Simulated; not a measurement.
# O4Pt2Ni, r2SCAN: a self-consistent calculation at fixed positions

Program: an electronic-structure code (development build), plane waves with its own PAW datasets. The cell is a crystal's, with a point defect. It was generated, and needn't be a real material.

## Input

Lengths are in Å, energies in eV and positions fractional. Keys for the starting density, mixing and convergence are left out.

```yaml
crystal:
  lattice:
    - [3.350783, 0.022052, 0.046768]
    - [-1.656294, 2.842964, -0.019165]
    - [0.125519, 0.013074, 8.639735]
  atoms:
    - { symbol: O, position: [0.267349, 0.594726, 0.373101] }
    - { symbol: O, position: [0.640586, 0.311947, 0.872924] }
    - { symbol: O, position: [0.894797, 0.986602, 0.616445] }
    - { symbol: O, position: [0.026478, 0.98328, 0.123631] }
    - { symbol: Pt, position: [0.320737, 0.676027, 0.996493] }
    - { symbol: Pt, position: [0.642915, 0.33987, 0.479907] }
    - { symbol: Ni, position: [0.7295, 0.3457, 0.209856] }
kpoints:
  mp_grid: { grid: [6, 6, 2], shift: [0.5, 0.0, 0.5] }
magnetization:
  spin_polarized: false
scf:
  occupations: { method: fermi_dirac }
  lower_state_search: "off"
hamiltonian:
  pseudopotentials: { kind: paw }
  xc: r2scan
basis:
  ecutwfc: 500
```

## Result

- Free energy: -33181.8761 eV per cell, -4740.2680 eV per atom (its zero depends on the PAW datasets)
- Energy extrapolated to zero smearing: -33181.7845 eV per cell
- Valence electrons: 78
- k-points at the start of the run: 36
- Spin: not polarised

Electrons near each atom are the smooth valence density's integral over a sphere (radii in Å: O 0.95, Pt 1.40, Ni 1.38). The spheres may overlap, only waves up to 11 Å⁻¹ are summed, and the values aren't ionic charges.

| Atom | Electrons |
|---|---|
| O 1 | 5.64 |
| O 2 | 5.48 |
| O 3 | 5.44 |
| O 4 | 5.71 |
| Pt 5 | 16.99 |
| Pt 6 | 17.00 |
| Ni 7 | 17.97 |

Long-wave Fourier components of the smooth valence density, as its integral over the cell times exp(-iG·r), in electrons:

| h k l | d, Å | Re | Im |
|---|---|---|---|
| 0 0 1 | 8.637 | 4.26 | -18.5 |
| 0 0 2 | 4.319 | 13.7 | -3.41 |
| 1 0 0 | 2.906 | -8.28 | 13.0 |
| 0 0 3 | 2.879 | -8.80 | 6.71 |
| 1 -1 0 | 2.872 | -16.0 | -9.30 |
| 0 1 0 | 2.854 | -14.3 | -11.1 |
| 1 0 1 | 2.776 | 6.75 | -10.7 |
| 1 -1 1 | 2.744 | -11.9 | 16.6 |
| 1 0 -1 | 2.732 | -5.86 | -10.6 |
| 0 1 1 | 2.712 | -7.06 | 18.9 |
| 0 1 -1 | 2.708 | 7.23 | 1.16 |
| 1 -1 -1 | 2.707 | 1.80 | -1.89 |
| 1 0 2 | 2.440 | -0.17 | -21.6 |
| 1 -1 2 | 2.417 | -0.71 | -0.46 |

This state isn't known to be the ground state.
